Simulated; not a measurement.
# Cl6HfTe4, a composed functional: a self-consistent calculation at fixed positions

Program: an electronic-structure code (development build), plane waves with its own PAW datasets. The cell is a known structure type with other elements put in, at an estimated volume, with no exact symmetry. It was generated, and needn't be a real material.

## Input

Lengths are in Å, energies in eV and positions fractional. Keys for the starting density, mixing and convergence are left out.

```yaml
crystal:
  lattice:
    - [7.05925606, 0.1123938, -0.0703757]
    - [0.7654677, 6.79588289, -0.18086971]
    - [1.98318278, 1.84938011, 7.41581948]
  atoms:
    - { symbol: Cl, position: [0.131746, 0.645873, 0.110608] }
    - { symbol: Cl, position: [0.885326, 0.347313, 0.883681] }
    - { symbol: Hf, position: [0.998189, 0.008841, 9.2e-05] }
    - { symbol: Cl, position: [0.224976, 0.019021, 0.699388] }
    - { symbol: Cl, position: [0.790457, 0.975431, 0.30892] }
    - { symbol: Cl, position: [0.279618, 0.127882, 0.082912] }
    - { symbol: Cl, position: [0.735435, 0.880517, 0.910232] }
    - { symbol: Te, position: [0.506185, 0.416544, 0.28795] }
    - { symbol: Te, position: [0.498593, 0.590919, 0.717153] }
    - { symbol: Te, position: [0.277015, 0.683401, 0.454207] }
    - { symbol: Te, position: [0.711343, 0.321354, 0.548306] }
kpoints:
  mp_grid: { grid: [3, 3, 3], shift: [0.5, 0.0, 0.0] }
magnetization:
  spin_polarized: false
scf:
  occupations: { method: fermi_dirac }
  lower_state_search: "off"
hamiltonian:
  pseudopotentials: { kind: paw }
  xc: { exchange: { rpw86: 0.6, pbe: 0.4 }, correlation: lyp }
basis:
  ecutwfc: 420
```

## Result

- Free energy: -50331.6480 eV per cell, -4575.6044 eV per atom (its zero depends on the PAW datasets)
- Energy extrapolated to zero smearing: -50331.6453 eV per cell
- Valence electrons: 132
- k-points at the start of the run: 14
- Spin: not polarised

Electrons near each atom are the smooth valence density's integral over a sphere (radii in Å: Cl 1.28, Hf 1.40, Te 1.40). The spheres may overlap, only waves up to 11 Å⁻¹ are summed, and the values aren't ionic charges.

| Atom | Electrons |
|---|---|
| Cl 1 | 6.20 |
| Cl 2 | 6.26 |
| Hf 3 | 23.85 |
| Cl 4 | 6.23 |
| Cl 5 | 6.22 |
| Cl 6 | 6.20 |
| Cl 7 | 6.22 |
| Te 8 | 14.02 |
| Te 9 | 14.00 |
| Te 10 | 13.97 |
| Te 11 | 14.03 |

Long-wave Fourier components of the smooth valence density, as its integral over the cell times exp(-iG·r), in electrons:

| h k l | d, Å | Re | Im |
|---|---|---|---|
| 0 0 1 | 7.479 | 6.22 | 0.80 |
| 1 0 0 | 6.825 | -0.75 | -0.08 |
| 0 1 0 | 6.630 | 1.48 | -0.73 |
| 1 0 1 | 5.718 | 30.3 | -0.65 |
| 0 1 1 | 5.586 | 33.1 | -1.26 |
| 1 1 0 | 4.943 | 61.5 | -0.69 |
| 1 1 1 | 4.910 | 14.3 | -1.74 |
| 1 -1 0 | 4.588 | 21.6 | 0.99 |
| 1 0 -1 | 4.560 | 41.8 | -0.04 |
| 0 1 -1 | 4.508 | 36.4 | -2.03 |
| 1 -1 1 | 3.916 | 24.9 | 2.18 |
| 1 -1 -1 | 3.906 | 34.0 | 2.86 |
| 0 0 2 | 3.740 | 16.5 | 0.90 |
| 1 0 2 | 3.640 | 26.1 | 0.28 |

This state isn't known to be the ground state.
